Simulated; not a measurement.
# UO6B2, r2SCAN: a self-consistent calculation at fixed positions

Program: an electronic-structure code (development build), plane waves with its own PAW datasets. The cell matches entry 4315184 of the Crystallography Open Database, at 1.000 times its volume per atom.

## Input

Lengths are in Å, energies in eV and positions fractional. Keys for the starting density, mixing and convergence are left out.

```yaml
crystal:
  lattice:
    - [5.23035, 2.09315, 0.0]
    - [5.23035, -2.09315, 0.0]
    - [1.90257, 0.0, -5.29358]
  atoms:
    - { symbol: U, position: [0.0373, 0.9627, 0.0] }
    - { symbol: O, position: [0.1498, 0.0698, 0.1784] }
    - { symbol: O, position: [0.9302, 0.8502, 0.8216] }
    - { symbol: B, position: [0.4435, 0.1575, 0.397] }
    - { symbol: B, position: [0.8425, 0.5565, 0.603] }
    - { symbol: O, position: [0.4329, 0.3729, 0.2053] }
    - { symbol: O, position: [0.6271, 0.5671, 0.7947] }
    - { symbol: O, position: [0.7553, 0.8177, 0.4039] }
    - { symbol: O, position: [0.1823, 0.2447, 0.5961] }
kpoints:
  mp_grid: { grid: [5, 5, 4], shift: [0.0, 0.0, 0.0] }
magnetization:
  spin_polarized: false
scf:
  occupations: { method: fermi_dirac }
  lower_state_search: standard
hamiltonian:
  pseudopotentials: { kind: paw }
  xc: r2scan
basis:
  ecutwfc: 500
```

## Result

- Free energy: -17833.9374 eV per cell, -1981.5486 eV per atom (its zero depends on the PAW datasets)
- Energy extrapolated to zero smearing: -17833.9374 eV per cell
- Valence electrons: 56
- k-points at the start of the run: 33
- Spin: not polarised

Electrons near each atom are the smooth valence density's integral over a sphere (radii in Å: U 1.40, O 0.95, B 1.15). The spheres may overlap, only waves up to 11 Å⁻¹ are summed, and the values aren't ionic charges.

| Atom | Electrons |
|---|---|
| U 1 | 12.06 |
| O 2 | 5.88 |
| O 3 | 5.88 |
| B 4 | 5.50 |
| B 5 | 5.50 |
| O 6 | 5.95 |
| O 7 | 5.95 |
| O 8 | 6.09 |
| O 9 | 6.09 |

Long-wave Fourier components of the smooth valence density, as the integral over the cell of the density times exp(-iG·r), in electrons:

| h k l | d, Å | Re | Im |
|---|---|---|---|
| 0 0 1 | 5.294 | 5.34 | 0.00 |
| 1 1 0 | 4.922 | 2.25 | 0.00 |
| 1 1 1 | 4.428 | 24.8 | 0.00 |
| 0 1 0 | 3.852 | 8.25 | 0.90 |
| 1 0 0 | 3.852 | 8.25 | -0.90 |
| 0 1 1 | 3.332 | -0.50 | -1.88 |
| 1 0 1 | 3.332 | -0.50 | 1.88 |
| 1 1 -1 | 3.117 | 12.2 | 0.00 |
| 0 1 -1 | 2.936 | 10.3 | 6.37 |
| 1 0 -1 | 2.936 | 10.3 | -6.37 |
| 1 1 2 | 2.751 | -9.09 | 0.00 |
| 0 0 2 | 2.647 | -4.42 | 0.00 |
| 1 2 1 | 2.611 | -10.4 | -2.96 |
| 2 1 1 | 2.611 | -10.4 | 2.96 |

This state isn't known to be the ground state.
